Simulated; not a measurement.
# TbPd2Sn, PBE with spin-orbit coupling: a self-consistent calculation at fixed positions

Program: an electronic-structure code (development build), plane waves with its own PAW datasets. The cell is a known structure type with other elements put in, then strained and with its atoms displaced. It was generated, and needn't be a real material.

## Input

Lengths are in Å, energies in eV and positions fractional. Keys for the starting density, mixing and convergence are left out.

```yaml
crystal:
  lattice:
    - [0.018121, 3.289215, 3.320372]
    - [3.310615, -0.012123, 3.350616]
    - [3.272024, 3.280869, 0.026467]
  atoms:
    - { symbol: Tb, position: [0.008436, 0.992285, 0.995345], spin: 6, spin_axis: [0.70614, 0.70805, 0.00571] }
    - { symbol: Pd, position: [0.247347, 0.22878, 0.213863], spin: 1, spin_axis: [0.70614, 0.70805, 0.00571] }
    - { symbol: Pd, position: [0.741822, 0.784096, 0.729902], spin: 1, spin_axis: [0.70614, 0.70805, 0.00571] }
    - { symbol: Sn, position: [0.510942, 0.451281, 0.528088] }
kpoints:
  mp_grid: { grid: [5, 5, 5], shift: [0.0, 0.0, 0.5] }
magnetization:
  noncollinear: true
  spin_orbit: true
scf:
  occupations: { method: gaussian, width: 0.0932 }
hamiltonian:
  pseudopotentials: { kind: paw_fr }
  xc: pbe
basis:
  ecutwfc: 420
```

## Result

- Free energy: -29933.5357 eV per cell, -7483.3839 eV per atom (its zero depends on the PAW datasets)
- Energy extrapolated to zero smearing: -29933.5175 eV per cell
- Valence electrons: 69
- k-points at the start of the run: 125
- Spin: spinor wavefunctions
- Total spin moment of the cell: about (3.3, 3.5, 3.5) μB

Electrons near each atom are the smooth valence density's integral over a sphere (radii in Å: Tb 1.40, Pd 1.40, Sn 1.40). The spheres may overlap, only waves up to 11 Å⁻¹ are summed, and the values aren't ionic charges. The spin moments are the program's own, under a smooth weight round each atom that overlaps its neighbours', so an atom can show some of a neighbour's spin and they needn't add up to the total.

| Atom | Electrons | Spin moment (x, y, z), μB |
|---|---|---|
| Tb 1 | 16.99 | 3.12, 3.33, 3.31 |
| Pd 2 | 17.48 | 0.03, 0.03, 0.03 |
| Pd 3 | 17.48 | 0.02, 0.03, 0.03 |
| Sn 4 | 12.47 | 0.00, 0.00, 0.00 |

Long-wave Fourier components of the smooth valence density, as its integral over the cell times exp(-iG·r), in electrons:

| h k l | d, Å | Re | Im |
|---|---|---|---|
| 0 1 0 | 3.840 | 9.00 | -2.48 |
| 1 1 1 | 3.821 | -1.74 | -1.22 |
| 1 0 0 | 3.793 | 3.31 | -0.07 |
| 0 0 1 | 3.780 | 5.28 | 2.33 |
| 1 1 0 | 3.322 | -3.81 | 2.20 |
| 1 0 1 | 3.291 | -3.55 | -7.70 |
| 0 1 1 | 3.282 | -3.11 | -1.22 |
| 1 2 1 | 2.355 | 32.0 | 5.15 |
| 0 1 -1 | 2.339 | 32.4 | -0.84 |
| 2 1 1 | 2.337 | 32.9 | 3.33 |
| 1 -1 0 | 2.331 | 32.7 | -1.87 |
| 1 1 2 | 2.317 | 31.6 | 5.72 |
| 1 0 -1 | 2.315 | 33.0 | -2.64 |
| 1 2 0 | 2.010 | -1.67 | -2.15 |

This state isn't known to be the ground state. An open f shell has many self-consistent states, and a run often ends in a higher one.
